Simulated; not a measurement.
# Cs2Gd2Hg2Se6, PBE: a self-consistent calculation at fixed positions

Program: an electronic-structure code (development build), plane waves with its own PAW datasets. The cell is disordered. It was generated, and needn't be a real material.

## Input

Lengths are in Å, energies in eV and positions fractional. Keys for the starting density, mixing and convergence are left out.

```yaml
crystal:
  lattice:
    - [7.447896, -1.607695, 0.902799]
    - [-0.991529, 7.036814, 1.329049]
    - [-0.772603, 0.406511, 7.639383]
  atoms:
    - { symbol: Cs, position: [0.326819, 0.589293, 0.968254] }
    - { symbol: Cs, position: [0.503424, 0.12872, 0.281885] }
    - { symbol: Gd, position: [0.544695, 0.178984, 0.775069] }
    - { symbol: Gd, position: [0.986083, 0.749625, 0.235959] }
    - { symbol: Hg, position: [0.997578, 0.158056, 0.868244] }
    - { symbol: Hg, position: [0.314097, 0.604444, 0.42279] }
    - { symbol: Se, position: [0.854524, 0.133027, 0.548701] }
    - { symbol: Se, position: [0.139659, 0.807041, 0.602529] }
    - { symbol: Se, position: [0.205993, 0.200096, 0.56495] }
    - { symbol: Se, position: [0.962817, 0.183883, 0.2098] }
    - { symbol: Se, position: [0.851456, 0.763081, 0.84894] }
    - { symbol: Se, position: [0.627231, 0.758234, 0.583424] }
kpoints:
  mp_grid: { grid: [3, 3, 3], shift: [0.5, 0.5, 0.0] }
magnetization:
  spin_polarized: false
scf:
  occupations: { method: fermi_dirac }
  lower_state_search: "off"
hamiltonian:
  pseudopotentials: { kind: paw }
  xc: pbe
basis:
  ecutwfc: 420
```

## Result

- Free energy: -90435.9331 eV per cell, -7536.3278 eV per atom (its zero depends on the PAW datasets)
- Energy extrapolated to zero smearing: -90434.9294 eV per cell
- Valence electrons: 190
- k-points at the start of the run: 14
- Spin: not polarised

Electrons near each atom are the smooth valence density's integral over a sphere (radii in Å: Cs 1.40, Gd 1.40, Hg 1.40, Se 1.40). The spheres may overlap, only waves up to 11 Å⁻¹ are summed, and the values aren't ionic charges.

| Atom | Electrons |
|---|---|
| Cs 1 | 6.70 |
| Cs 2 | 6.71 |
| Gd 3 | 15.77 |
| Gd 4 | 15.75 |
| Hg 5 | 18.63 |
| Hg 6 | 18.61 |
| Se 7 | 15.03 |
| Se 8 | 14.91 |
| Se 9 | 15.02 |
| Se 10 | 14.94 |
| Se 11 | 14.91 |
| Se 12 | 14.92 |

Long-wave Fourier components of the smooth valence density, as its integral over the cell times exp(-iG·r), in electrons:

| h k l | d, Å | Re | Im |
|---|---|---|---|
| 0 0 1 | 7.416 | -34.6 | 23.6 |
| 1 0 0 | 7.249 | 36.8 | -4.91 |
| 0 1 0 | 6.617 | 28.5 | 0.99 |
| 1 -1 0 | 5.954 | 20.3 | 25.6 |
| 0 1 1 | 5.748 | 5.63 | 6.36 |
| 1 0 1 | 5.446 | 1.50 | 9.50 |
| 1 -1 -1 | 5.055 | -2.34 | -27.7 |
| 1 0 -1 | 4.956 | 24.2 | 27.5 |
| 0 1 -1 | 4.395 | -8.62 | -27.2 |
| 1 -1 1 | 4.317 | 9.13 | 0.09 |
| 1 1 0 | 4.243 | 22.6 | 14.8 |
| 1 1 1 | 4.101 | -5.61 | -8.94 |
| 2 -1 0 | 3.736 | 19.8 | 13.9 |
| 0 0 2 | 3.708 | -3.55 | -1.30 |

This state isn't known to be the ground state.
